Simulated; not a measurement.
# O6Ba2Mn2, PBEsol: a self-consistent calculation at fixed positions

Program: an electronic-structure code (development build), plane waves with its own PAW datasets. The cell is strained, with displaced atoms. It was generated, and needn't be a real material.

## Input

Lengths are in Å, energies in eV and positions fractional. Keys for the starting density, mixing and convergence are left out.

```yaml
crystal:
  lattice:
    - [5.652844, 0.017935, 0.056465]
    - [-2.81089, 4.913768, 0.00426]
    - [0.047704, 0.031697, 4.791625]
  atoms:
    - { symbol: O, position: [0.159649, 0.311596, 0.251931] }
    - { symbol: O, position: [0.829651, 0.132794, 0.733801] }
    - { symbol: O, position: [0.754854, 0.857224, 0.324239] }
    - { symbol: O, position: [0.829796, 0.685037, 0.781921] }
    - { symbol: O, position: [0.152084, 0.842766, 0.241098] }
    - { symbol: O, position: [0.30285, 0.144591, 0.784383] }
    - { symbol: Ba, position: [0.27516, 0.666164, 0.732535] }
    - { symbol: Ba, position: [0.669445, 0.363975, 0.209259] }
    - { symbol: Mn, position: [0.962255, 0.992132, 0.966702] }
    - { symbol: Mn, position: [0.050269, 0.991621, 0.500603] }
kpoints:
  mp_grid: { grid: [4, 4, 4], shift: [0.5, 0.0, 0.5] }
magnetization:
  spin_polarized: false
scf:
  occupations: { method: fermi_dirac }
  lower_state_search: "off"
hamiltonian:
  pseudopotentials: { kind: paw }
  xc: pbesol
basis:
  ecutwfc: 420
```

## Result

- Free energy: -22832.6051 eV per cell, -2283.2605 eV per atom (its zero depends on the PAW datasets)
- Energy extrapolated to zero smearing: -22832.4819 eV per cell
- Valence electrons: 86
- k-points at the start of the run: 32
- Spin: not polarised

Electrons near each atom are the smooth valence density's integral over a sphere (radii in Å: O 0.95, Ba 1.40, Mn 1.40). The spheres may overlap, only waves up to 11 Å⁻¹ are summed, and the values aren't ionic charges.

| Atom | Electrons |
|---|---|
| O 1 | 5.57 |
| O 2 | 5.65 |
| O 3 | 5.71 |
| O 4 | 5.70 |
| O 5 | 5.69 |
| O 6 | 5.67 |
| Ba 7 | 7.41 |
| Ba 8 | 7.40 |
| Mn 9 | 16.37 |
| Mn 10 | 16.72 |

Long-wave Fourier components of the smooth valence density, as its integral over the cell times exp(-iG·r), in electrons:

| h k l | d, Å | Re | Im |
|---|---|---|---|
| 0 1 0 | 4.922 | 27.1 | 2.39 |
| 1 0 0 | 4.915 | 30.0 | -0.95 |
| 1 -1 0 | 4.889 | 27.2 | -5.24 |
| 0 0 1 | 4.791 | 0.11 | 3.10 |
| 1 0 1 | 3.472 | -0.71 | 5.75 |
| 0 1 1 | 3.456 | -3.18 | 1.40 |
| 1 -1 1 | 3.440 | -2.04 | 0.79 |
| 0 1 -1 | 3.411 | -0.89 | -5.97 |
| 1 -1 -1 | 3.404 | 1.45 | 1.10 |
| 1 0 -1 | 3.390 | -0.11 | 3.34 |
| 1 1 0 | 2.845 | 17.6 | 2.89 |
| 1 -2 0 | 2.830 | 16.4 | -1.29 |
| 2 -1 0 | 2.826 | 15.4 | 2.96 |
| 1 1 1 | 2.470 | -0.38 | 4.09 |

This state isn't known to be the ground state.
